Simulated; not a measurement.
# LiF2Ga, a composed functional: a self-consistent calculation at fixed positions

Program: an electronic-structure code (development build), plane waves with its own PAW datasets. The cell is a known structure type with other elements put in, then strained and with its atoms displaced. It was generated, and needn't be a real material.

## Input

Lengths are in Å, energies in eV and positions fractional. Keys for the starting density, mixing and convergence are left out.

```yaml
crystal:
  lattice:
    - [-0.040803, 3.193468, 3.094269]
    - [3.038109, -0.002516, 3.055982]
    - [2.933118, 3.050189, 0.102476]
  atoms:
    - { symbol: Li, position: [0.474121, 0.50131, 0.526595] }
    - { symbol: F, position: [0.329825, 0.160061, 0.255422] }
    - { symbol: F, position: [0.767418, 0.772615, 0.700444] }
    - { symbol: Ga, position: [0.008102, 0.990448, 0.972755] }
kpoints:
  mp_grid: { grid: [3, 3, 3], shift: [0, 0, 0] }
magnetization:
  spin_polarized: false
scf:
  occupations: { method: fermi_dirac }
hamiltonian:
  pseudopotentials: { kind: paw }
  xc: { preset: r2scan0, exx: 0.122 }
basis:
  ecutwfc: 500
```

## Result

The hybrid ran on the mesh above. Its free energy and density were then corrected to a 5×5×5 mesh, by adding the change that an r2SCAN run showed between the two meshes.

- Free energy: -5615.4708 eV per cell, -1403.8677 eV per atom (its zero depends on the PAW datasets)
- Valence electrons: 30
- k-points at the start of the run: 14
- Spin: not polarised

Electrons near each atom are the smooth valence density's integral over a sphere (radii in Å: Li 1.40, F 0.96, Ga 1.40). The spheres may overlap, only waves up to 11 Å⁻¹ are summed, and the values aren't ionic charges.

| Atom | Electrons |
|---|---|
| Li 1 | 2.32 |
| F 2 | 6.69 |
| F 3 | 6.69 |
| Ga 4 | 11.55 |

Long-wave Fourier components of the smooth valence density, as its integral over the cell times exp(-iG·r), in electrons:

| h k l | d, Å | Re | Im |
|---|---|---|---|
| 1 0 0 | 3.603 | 5.69 | -0.18 |
| 0 1 0 | 3.547 | 11.9 | 1.52 |
| 1 1 1 | 3.543 | 7.91 | 1.77 |
| 0 0 1 | 3.387 | 5.62 | 1.70 |
| 1 0 1 | 3.118 | 0.52 | 2.83 |
| 1 1 0 | 3.021 | -0.14 | 1.38 |
| 0 1 1 | 3.003 | 0.27 | -1.99 |
| 2 1 1 | 2.222 | 17.5 | -1.06 |
| 1 -1 0 | 2.217 | 15.6 | -4.34 |
| 1 2 1 | 2.155 | 16.6 | 3.79 |
| 0 1 -1 | 2.121 | 16.1 | -0.03 |
| 1 1 2 | 2.112 | 16.6 | 3.75 |
| 1 0 -1 | 2.106 | 16.2 | -4.76 |
| 2 0 1 | 1.915 | 8.92 | -1.63 |

This state isn't known to be the ground state.
